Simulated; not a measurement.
# TbBPd3, PBE: a self-consistent calculation at fixed positions

Program: an electronic-structure code (development build), plane waves with its own PAW datasets. The cell is strained, with displaced atoms. It was generated, and needn't be a real material.

## Input

Lengths are in Å, energies in eV and positions fractional. Keys for the starting density, mixing and convergence are left out.

```yaml
crystal:
  lattice:
    - [4.175867, 0.060375, -0.096273]
    - [0.060375, 4.043073, 0.082038]
    - [-0.096273, 0.082038, 4.130259]
  atoms:
    - { symbol: Tb, position: [0.966276, 0.019887, 0.989349] }
    - { symbol: B, position: [0.495808, 0.479179, 0.500952] }
    - { symbol: Pd, position: [0.970115, 0.484695, 0.514709] }
    - { symbol: Pd, position: [0.519791, 0.985319, 0.52225] }
    - { symbol: Pd, position: [0.481422, 0.460016, 0.014757] }
kpoints:
  mp_grid: { grid: [4, 5, 5], shift: [0.0, 0.5, 0.0] }
magnetization:
  spin_polarized: false
scf:
  occupations: { method: fermi_dirac }
  lower_state_search: "off"
hamiltonian:
  pseudopotentials: { kind: paw }
  xc: pbe
basis:
  ecutwfc: 420
```

## Result

- Free energy: -31014.5937 eV per cell, -6202.9187 eV per atom (its zero depends on the PAW datasets)
- Energy extrapolated to zero smearing: -31014.1497 eV per cell
- Valence electrons: 76
- k-points at the start of the run: 51
- Spin: not polarised

Electrons near each atom are the smooth valence density's integral over a sphere (radii in Å: Tb 1.40, B 1.15, Pd 1.40). The spheres may overlap, only waves up to 11 Å⁻¹ are summed, and the values aren't ionic charges.

| Atom | Electrons |
|---|---|
| Tb 1 | 17.15 |
| B 2 | 3.58 |
| Pd 3 | 17.74 |
| Pd 4 | 17.81 |
| Pd 5 | 17.75 |

Long-wave Fourier components of the smooth valence density, as its integral over the cell times exp(-iG·r), in electrons:

| h k l | d, Å | Re | Im |
|---|---|---|---|
| 1 0 0 | 4.171 | -2.24 | 5.75 |
| 0 0 1 | 4.124 | -1.76 | 2.94 |
| 0 1 0 | 4.039 | -1.49 | -5.57 |
| 1 0 -1 | 3.005 | 1.97 | -3.77 |
| 1 1 0 | 2.947 | 0.99 | 2.48 |
| 0 1 1 | 2.947 | 1.48 | -1.72 |
| 1 0 1 | 2.866 | 0.50 | -1.13 |
| 1 -1 0 | 2.858 | 0.85 | 3.46 |
| 0 1 -1 | 2.828 | 1.81 | -6.19 |
| 1 -1 -1 | 2.420 | 36.6 | 3.31 |
| 1 1 -1 | 2.402 | 35.2 | 8.71 |
| 1 1 1 | 2.394 | 35.9 | 4.05 |
| 1 -1 1 | 2.284 | 33.3 | -1.45 |
| 2 0 0 | 2.086 | 30.5 | 6.13 |

This state isn't known to be the ground state.
